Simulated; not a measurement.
# SeY, PBE: a self-consistent calculation at fixed positions

Program: an electronic-structure code (development build), plane waves with its own PAW datasets. The cell is a known structure type with other elements put in, then strained and with its atoms displaced. It was generated, and needn't be a real material.

## Input

Lengths are in Å, energies in eV and positions fractional. Keys for the starting density, mixing and convergence are left out.

```yaml
crystal:
  lattice:
    - [0.051853, 3.078179, 3.095348]
    - [3.194519, -0.04602, 3.193221]
    - [3.151359, 3.132892, -0.00286]
  atoms:
    - { symbol: Se, position: [0.980356, 0.070098, 0.956756] }
    - { symbol: "Y", position: [0.485416, 0.495842, 0.497799] }
kpoints:
  mp_grid: { grid: [5, 5, 5], shift: [0.5, 0.5, 0.0] }
magnetization:
  spin_polarized: false
scf:
  occupations: { method: fermi_dirac }
  lower_state_search: "off"
hamiltonian:
  pseudopotentials: { kind: paw }
  xc: pbe
basis:
  ecutwfc: 420
```

## Result

- Free energy: -9320.6418 eV per cell, -4660.3209 eV per atom (its zero depends on the PAW datasets)
- Energy extrapolated to zero smearing: -9320.6100 eV per cell
- Valence electrons: 27
- k-points at the start of the run: 63
- Spin: not polarised

Electrons near each atom are the smooth valence density's integral over a sphere (radii in Å: Se 1.40, Y 1.40). The spheres may overlap, only waves up to 11 Å⁻¹ are summed, and the values aren't ionic charges.

| Atom | Electrons |
|---|---|
| Se 1 | 15.01 |
| Y 2 | 8.71 |

Long-wave Fourier components of the smooth valence density, as its integral over the cell times exp(-iG·r), in electrons:

| h k l | d, Å | Re | Im |
|---|---|---|---|
| 0 1 0 | 3.698 | 4.71 | -5.46 |
| 0 0 1 | 3.631 | 5.45 | 3.22 |
| 1 1 1 | 3.626 | 5.94 | -1.40 |
| 1 0 0 | 3.547 | 5.83 | 0.93 |
| 0 1 1 | 3.146 | 16.5 | -1.65 |
| 1 1 0 | 3.143 | 16.1 | -2.83 |
| 1 0 1 | 3.127 | 15.7 | 4.85 |
| 1 2 1 | 2.258 | 11.2 | -3.51 |
| 0 1 -1 | 2.254 | 10.1 | -5.64 |
| 1 1 2 | 2.222 | 11.8 | 2.43 |
| 1 -1 0 | 2.214 | 10.7 | 4.81 |
| 1 0 -1 | 2.191 | 11.7 | -0.99 |
| 2 1 1 | 2.182 | 11.7 | 1.40 |
| 1 2 0 | 1.927 | 2.73 | -5.48 |

This state isn't known to be the ground state.
